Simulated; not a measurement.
# BiI3Ge, r2SCAN: a self-consistent calculation at fixed positions

Program: an electronic-structure code (development build), plane waves with its own PAW datasets. The cell is a known structure type with other elements put in, at an estimated volume. It was generated, and needn't be a real material.

## Input

Lengths are in Å, energies in eV and positions fractional. Keys for the starting density, mixing and convergence are left out.

```yaml
crystal:
  lattice:
    - [5.880635, 0.0, 0.0]
    - [0.0, 5.880635, 0.0]
    - [0.0, 0.0, 5.880635]
  atoms:
    - { symbol: Bi, position: [0.0, 0.0, 0.0] }
    - { symbol: I, position: [0.0, 0.5, 0.5] }
    - { symbol: I, position: [0.5, 0.0, 0.5] }
    - { symbol: I, position: [0.5, 0.5, 0.0] }
    - { symbol: Ge, position: [0.5, 0.5, 0.5] }
kpoints:
  mp_grid: { grid: [3, 3, 3], shift: [0.5, 0.5, 0.5] }
magnetization:
  spin_polarized: false
scf:
  occupations: { method: methfessel_paxton, width: 0.0936 }
  lower_state_search: "off"
hamiltonian:
  pseudopotentials: { kind: paw }
  xc: r2scan
basis:
  ecutwfc: 500
```

## Result

- Free energy: -39296.4436 eV per cell, -7859.2887 eV per atom (its zero depends on the PAW datasets)
- Energy extrapolated to zero smearing: -39296.4443 eV per cell
- Valence electrons: 80
- k-points at the start of the run: 4
- Spin: not polarised

Electrons near each atom are the smooth valence density's integral over a sphere (radii in Å: Bi 1.40, I 1.40, Ge 1.40). The spheres may overlap, only waves up to 11 Å⁻¹ are summed, and the values aren't ionic charges.

| Atom | Electrons |
|---|---|
| Bi 1 | 12.48 |
| I 2 | 15.08 |
| I 3 | 15.08 |
| I 4 | 15.08 |
| Ge 5 | 12.44 |

Long-wave Fourier components of the smooth valence density, as its integral over the cell times exp(-iG·r), in electrons:

| h k l | d, Å | Re | Im |
|---|---|---|---|
| 0 0 1 | 5.881 | -14.6 | 0.00 |
| 0 1 0 | 5.881 | -14.6 | 0.00 |
| 1 0 0 | 5.881 | -14.6 | 0.00 |
| 0 1 1 | 4.158 | 8.58 | 0.00 |
| 0 1 -1 | 4.158 | 8.58 | 0.00 |
| 1 0 1 | 4.158 | 8.58 | 0.00 |
| 1 0 -1 | 4.158 | 8.58 | 0.00 |
| 1 1 0 | 4.158 | 8.58 | 0.00 |
| 1 -1 0 | 4.158 | 8.58 | 0.00 |
| 1 1 1 | 3.395 | 32.0 | 0.00 |
| 1 1 -1 | 3.395 | 32.0 | 0.00 |
| 1 -1 1 | 3.395 | 32.0 | 0.00 |
| 1 -1 -1 | 3.395 | 32.0 | 0.00 |
| 0 0 2 | 2.940 | 46.8 | 0.00 |

This state isn't known to be the ground state.
